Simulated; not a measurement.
# Te10Hf2, a composed functional: a self-consistent calculation at fixed positions

Program: an electronic-structure code (development build), plane waves with its own PAW datasets. The cell is strained, with displaced atoms. It was generated, and needn't be a real material.

## Input

Lengths are in Å, energies in eV and positions fractional. Keys for the starting density, mixing and convergence are left out.

```yaml
crystal:
  lattice:
    - [3.887573, 0.069284, -0.014227]
    - [1.817468, -7.066615, -0.122366]
    - [0.049149, -0.218385, -13.498926]
  atoms:
    - { symbol: Te, position: [0.688523, 0.632434, 0.74403] }
    - { symbol: Te, position: [0.334989, 0.332277, 0.249415] }
    - { symbol: Te, position: [0.265205, 0.590039, 0.556517] }
    - { symbol: Te, position: [0.838186, 0.421264, 0.053679] }
    - { symbol: Te, position: [0.859349, 0.410025, 0.436564] }
    - { symbol: Te, position: [0.233253, 0.584087, 0.924953] }
    - { symbol: Hf, position: [0.256557, 0.362227, 0.737451] }
    - { symbol: Hf, position: [0.663574, 0.617708, 0.244689] }
    - { symbol: Te, position: [0.899187, 0.143364, 0.835885] }
    - { symbol: Te, position: [0.019822, 0.85557, 0.362712] }
    - { symbol: Te, position: [0.051143, 0.853847, 0.154458] }
    - { symbol: Te, position: [0.876019, 0.169559, 0.648036] }
kpoints:
  mp_grid: { grid: [5, 3, 2], shift: [0.0, 0.0, 0.0] }
magnetization:
  spin_polarized: false
scf:
  occupations: { method: gaussian, width: 0.0124 }
  lower_state_search: "off"
hamiltonian:
  pseudopotentials: { kind: paw }
  xc:
    exchange: { pbe: { weight: 1.0, kappa: 1.109, mu: 0.1421 } }
    correlation: pbe
basis:
  ecutwfc: 420
```

## Result

- Free energy: -100345.4247 eV per cell, -8362.1187 eV per atom (its zero depends on the PAW datasets)
- Energy extrapolated to zero smearing: -100345.4247 eV per cell
- Valence electrons: 212
- k-points at the start of the run: 16
- Spin: not polarised

Electrons near each atom are the smooth valence density's integral over a sphere (radii in Å: Te 1.40, Hf 1.40). The spheres may overlap, only waves up to 11 Å⁻¹ are summed, and the values aren't ionic charges.

| Atom | Electrons |
|---|---|
| Te 1 | 14.28 |
| Te 2 | 14.19 |
| Te 3 | 14.10 |
| Te 4 | 14.09 |
| Te 5 | 14.08 |
| Te 6 | 14.09 |
| Hf 7 | 24.39 |
| Hf 8 | 24.06 |
| Te 9 | 14.31 |
| Te 10 | 14.07 |
| Te 11 | 14.17 |
| Te 12 | 14.38 |

Long-wave Fourier components of the smooth valence density, as its integral over the cell times exp(-iG·r), in electrons:

| h k l | d, Å | Re | Im |
|---|---|---|---|
| 0 0 1 | 13.493 | -4.67 | 2.36 |
| 0 1 0 | 7.095 | -65.4 | -4.63 |
| 0 0 2 | 6.747 | -53.4 | -3.25 |
| 0 1 1 | 6.366 | 37.0 | 0.21 |
| 0 1 -1 | 6.197 | -36.5 | 4.10 |
| 0 1 2 | 4.971 | 1.69 | 8.66 |
| 0 1 -2 | 4.811 | 7.75 | 2.55 |
| 0 0 3 | 4.498 | -0.13 | -2.91 |
| 0 1 3 | 3.856 | -24.2 | -11.9 |
| 1 0 0 | 3.782 | 30.6 | 3.32 |
| 0 1 -3 | 3.744 | 16.6 | -4.31 |
| 1 1 0 | 3.714 | 18.8 | -1.56 |
| 1 0 -1 | 3.643 | -16.4 | -2.49 |
| 1 0 1 | 3.641 | 15.6 | 4.21 |

This state isn't known to be the ground state.
